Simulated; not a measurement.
# CaSi2Ni4, a composed functional: a self-consistent calculation at fixed positions

Program: an electronic-structure code (development build), plane waves with its own PAW datasets. The cell is a crystal's, with a point defect. It was generated, and needn't be a real material.

## Input

Lengths are in Å, energies in eV and positions fractional. Keys for the starting density, mixing and convergence are left out.

```yaml
crystal:
  lattice:
    - [2.095226, 3.551393, -0.013858]
    - [-2.148315, 3.582044, -0.001575]
    - [-0.030329, -0.022002, 9.601813]
  atoms:
    - { symbol: Ca, position: [0.285114, 0.368875, 0.273654] }
    - { symbol: Si, position: [0.940618, 0.016423, 0.981882] }
    - { symbol: Si, position: [0.955065, 0.043032, 0.49303] }
    - { symbol: Ni, position: [0.431374, 0.274824, 0.995189] }
    - { symbol: Ni, position: [0.729242, 0.581272, 0.422278] }
    - { symbol: Ni, position: [0.350653, 0.283471, 0.533949] }
    - { symbol: Ni, position: [0.601441, 0.716644, 0.012367] }
kpoints:
  mp_grid: { grid: [5, 5, 2], shift: [0.5, 0.5, 0.0] }
magnetization:
  spin_polarized: false
scf:
  occupations: { method: fermi_dirac }
  lower_state_search: "off"
hamiltonian:
  pseudopotentials: { kind: paw }
  xc: { exchange: r2scan, correlation: pbe }
basis:
  ecutwfc: 500
```

## Result

- Free energy: -26474.8195 eV per cell, -3782.1171 eV per atom (its zero depends on the PAW datasets)
- Energy extrapolated to zero smearing: -26474.7259 eV per cell
- Valence electrons: 90
- k-points at the start of the run: 26
- Spin: not polarised

Electrons near each atom are the smooth valence density's integral over a sphere (radii in Å: Ca 1.40, Si 1.40, Ni 1.38). The spheres may overlap, only waves up to 11 Å⁻¹ are summed, and the values aren't ionic charges.

| Atom | Electrons |
|---|---|
| Ca 1 | 8.60 |
| Si 2 | 4.09 |
| Si 3 | 3.61 |
| Ni 4 | 18.28 |
| Ni 5 | 17.83 |
| Ni 6 | 17.68 |
| Ni 7 | 17.94 |

Long-wave Fourier components of the smooth valence density, as its integral over the cell times exp(-iG·r), in electrons:

| h k l | d, Å | Re | Im |
|---|---|---|---|
| 0 0 1 | 9.602 | 0.97 | -14.2 |
| 0 0 2 | 4.801 | 52.9 | 8.17 |
| 0 1 0 | 3.670 | -22.6 | -12.9 |
| 1 0 0 | 3.623 | -34.4 | 0.33 |
| 1 1 0 | 3.566 | -25.8 | 3.74 |
| 0 1 1 | 3.432 | 12.8 | 18.2 |
| 0 1 -1 | 3.425 | 6.43 | -1.37 |
| 1 0 -1 | 3.398 | -18.6 | 1.34 |
| 1 0 1 | 3.382 | -10.7 | 3.30 |
| 1 1 -1 | 3.348 | 9.56 | -2.55 |
| 1 1 1 | 3.338 | -0.23 | 6.10 |
| 0 0 3 | 3.200 | 17.4 | -2.39 |
| 0 1 2 | 2.920 | -15.1 | -14.4 |
| 0 1 -2 | 2.912 | -1.79 | 3.94 |

This state isn't known to be the ground state.
